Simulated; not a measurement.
# Ba8N4, r2SCAN: a self-consistent calculation at fixed positions

Program: an electronic-structure code (development build), plane waves with its own PAW datasets. The cell is strained, with displaced atoms. It was generated, and needn't be a real material.

## Input

Lengths are in Å, energies in eV and positions fractional. Keys for the starting density, mixing and convergence are left out.

```yaml
crystal:
  lattice:
    - [5.786355, 3.482426, -0.064831]
    - [-3.924745, 7.081201, -0.007804]
    - [-2.00176, 1.149147, 7.444475]
  atoms:
    - { symbol: Ba, position: [0.147388, 0.287683, 0.804187] }
    - { symbol: Ba, position: [0.132096, 0.798777, 0.794289] }
    - { symbol: Ba, position: [0.619195, 0.054853, 0.803711] }
    - { symbol: Ba, position: [0.628686, 0.549858, 0.787642] }
    - { symbol: Ba, position: [0.350998, 0.476965, 0.189041] }
    - { symbol: Ba, position: [0.360097, 0.956948, 0.200581] }
    - { symbol: Ba, position: [0.859814, 0.210715, 0.206981] }
    - { symbol: Ba, position: [0.865033, 0.710433, 0.189082] }
    - { symbol: "N", position: [0.99428, 0.002453, 0.984355] }
    - { symbol: "N", position: [0.997206, 0.503066, 0.988341] }
    - { symbol: "N", position: [0.480367, 0.750476, 0.006823] }
    - { symbol: "N", position: [0.51881, 0.240014, 0.014832] }
kpoints:
  mp_grid: { grid: [3, 3, 3], shift: [0.5, 0.0, 0.5] }
magnetization:
  spin_polarized: false
scf:
  occupations: { method: fermi_dirac, width: 0.1138 }
  lower_state_search: "off"
hamiltonian:
  pseudopotentials: { kind: paw }
  xc: r2scan
total_charge: -2
basis:
  ecutwfc: 500
```

## Result

- Free energy: -49245.0947 eV per cell, -4103.7579 eV per atom (its zero depends on the PAW datasets)
- Energy extrapolated to zero smearing: -49244.9462 eV per cell
- Valence electrons: 102
- k-points at the start of the run: 14
- Spin: not polarised

Electrons near each atom are the smooth valence density's integral over a sphere (radii in Å: Ba 1.40, N 1.02). The spheres may overlap, only waves up to 11 Å⁻¹ are summed, and the values aren't ionic charges.

| Atom | Electrons |
|---|---|
| Ba 1 | 7.48 |
| Ba 2 | 7.50 |
| Ba 3 | 7.49 |
| Ba 4 | 7.45 |
| Ba 5 | 7.51 |
| Ba 6 | 7.48 |
| Ba 7 | 7.48 |
| Ba 8 | 7.48 |
| N 9 | 4.71 |
| N 10 | 4.72 |
| N 11 | 4.74 |
| N 12 | 4.74 |

Long-wave Fourier components of the smooth valence density, as its integral over the cell times exp(-iG·r), in electrons:

| h k l | d, Å | Re | Im |
|---|---|---|---|
| 0 1 0 | 7.810 | 0.57 | 0.64 |
| 0 0 1 | 7.435 | 39.6 | 0.56 |
| 1 0 0 | 6.654 | -0.54 | -1.23 |
| 0 1 1 | 6.264 | 0.79 | 0.57 |
| 1 0 -1 | 5.431 | -0.58 | -0.64 |
| 1 1 0 | 5.271 | 1.10 | 0.24 |
| 1 -1 0 | 4.881 | -1.77 | -0.25 |
| 0 1 -1 | 4.795 | -0.14 | -0.07 |
| 1 -1 -1 | 4.752 | -2.95 | -1.57 |
| 1 0 1 | 4.590 | 0.41 | -0.38 |
| 1 1 1 | 4.391 | -0.05 | 0.59 |
| 1 1 -1 | 4.215 | -0.03 | 1.53 |
| 0 2 0 | 3.905 | -0.33 | -2.52 |
| 0 2 1 | 3.902 | 0.11 | -0.68 |

This state isn't known to be the ground state.
